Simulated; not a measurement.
# Cr6N3, r2SCAN +U: a self-consistent calculation at fixed positions

Program: an electronic-structure code (development build), plane waves with its own PAW datasets. The cell is strained, with displaced atoms. It was generated, and needn't be a real material.

## Input

Lengths are in Å, energies in eV and positions fractional. Keys for the starting density, mixing and convergence are left out.

```yaml
crystal:
  lattice:
    - [2.459683, 4.259394, -6.2e-05]
    - [-2.459537, 4.259315, 0.000681]
    - [-0.000692, 0.000333, 4.579931]
  atoms:
    - { symbol: Cr, position: [0.363922, 0.662791, 0.23412], spin: 3.0 }
    - { symbol: Cr, position: [0.970678, 0.366403, 0.247977], spin: -3.0 }
    - { symbol: Cr, position: [0.706761, 0.971975, 0.28279], spin: 3.0 }
    - { symbol: Cr, position: [0.987903, 0.629226, 0.791803], spin: -3.0 }
    - { symbol: Cr, position: [0.651399, 0.34646, 0.67707], spin: -3.0 }
    - { symbol: Cr, position: [0.327932, 0.009157, 0.752539], spin: -3.0 }
    - { symbol: "N", position: [0.321809, 0.351238, 0.47493], spin: 0.0 }
    - { symbol: "N", position: [0.68136, 0.644999, 0.466933], spin: 0.0 }
    - { symbol: "N", position: [0.053559, 0.936565, 0.00608], spin: 0.0 }
kpoints:
  mp_grid: { grid: [4, 4, 4], shift: [0.0, 0.0, 0.5] }
magnetization:
  spin_polarized: true
scf:
  occupations: { method: fermi_dirac }
hamiltonian:
  pseudopotentials: { kind: paw }
  xc: r2scan
  hubbard:
    projectors: all-electron-ortho-atomic
    sites: [{ species: Cr, l: d, u_eff: 2.3 }]
    double_counting: amf
basis:
  ecutwfc: 500
```

## Result

- Free energy: -21453.2943 eV per cell, -2383.6994 eV per atom (its zero depends on the PAW datasets)
- Energy extrapolated to zero smearing: -21453.2342 eV per cell
- Valence electrons: 99
- k-points at the start of the run: 32
- Spin: collinear
- Total spin moment of the cell: about -1.6 μB

Electrons near each atom are the smooth valence density's integral over a sphere (radii in Å: Cr 1.40, N 1.02). The spheres may overlap, only waves up to 11 Å⁻¹ are summed, and the values aren't ionic charges. The spin moments are the program's own, from other spheres that don't overlap.

| Atom | Electrons | Spin moment, μB |
|---|---|---|
| Cr 1 | 14.55 | 0.96 |
| Cr 2 | 14.43 | -1.02 |
| Cr 3 | 14.00 | 1.22 |
| Cr 4 | 13.84 | -0.40 |
| Cr 5 | 14.26 | -1.21 |
| Cr 6 | 13.69 | -0.90 |
| N 7 | 5.17 | 0.01 |
| N 8 | 5.50 | 0.01 |
| N 9 | 5.15 | -0.04 |

Long-wave Fourier components of the smooth valence density, as its integral over the cell times exp(-iG·r), in electrons:

| h k l | d, Å | Re | Im |
|---|---|---|---|
| 0 0 1 | 4.580 | -7.01 | -3.00 |
| 1 0 0 | 4.260 | 0.45 | 3.25 |
| 0 1 0 | 4.260 | -6.45 | 2.98 |
| 1 1 0 | 4.259 | -2.28 | -3.02 |
| 0 1 1 | 3.120 | 9.35 | 8.37 |
| 1 0 -1 | 3.120 | 6.49 | -6.76 |
| 1 1 1 | 3.119 | 2.40 | -3.54 |
| 1 0 1 | 3.119 | 15.6 | -7.74 |
| 1 1 -1 | 3.119 | 1.64 | 2.82 |
| 0 1 -1 | 3.119 | 1.79 | 6.07 |
| 1 -1 0 | 2.460 | -13.1 | -2.51 |
| 2 1 0 | 2.459 | -22.1 | -0.44 |
| 1 2 0 | 2.459 | -10.8 | 1.76 |
| 0 0 2 | 2.290 | -33.1 | 1.08 |

A later search on this cell and these settings reached a state 29 meV per atom lower, so the state above isn't the ground state.
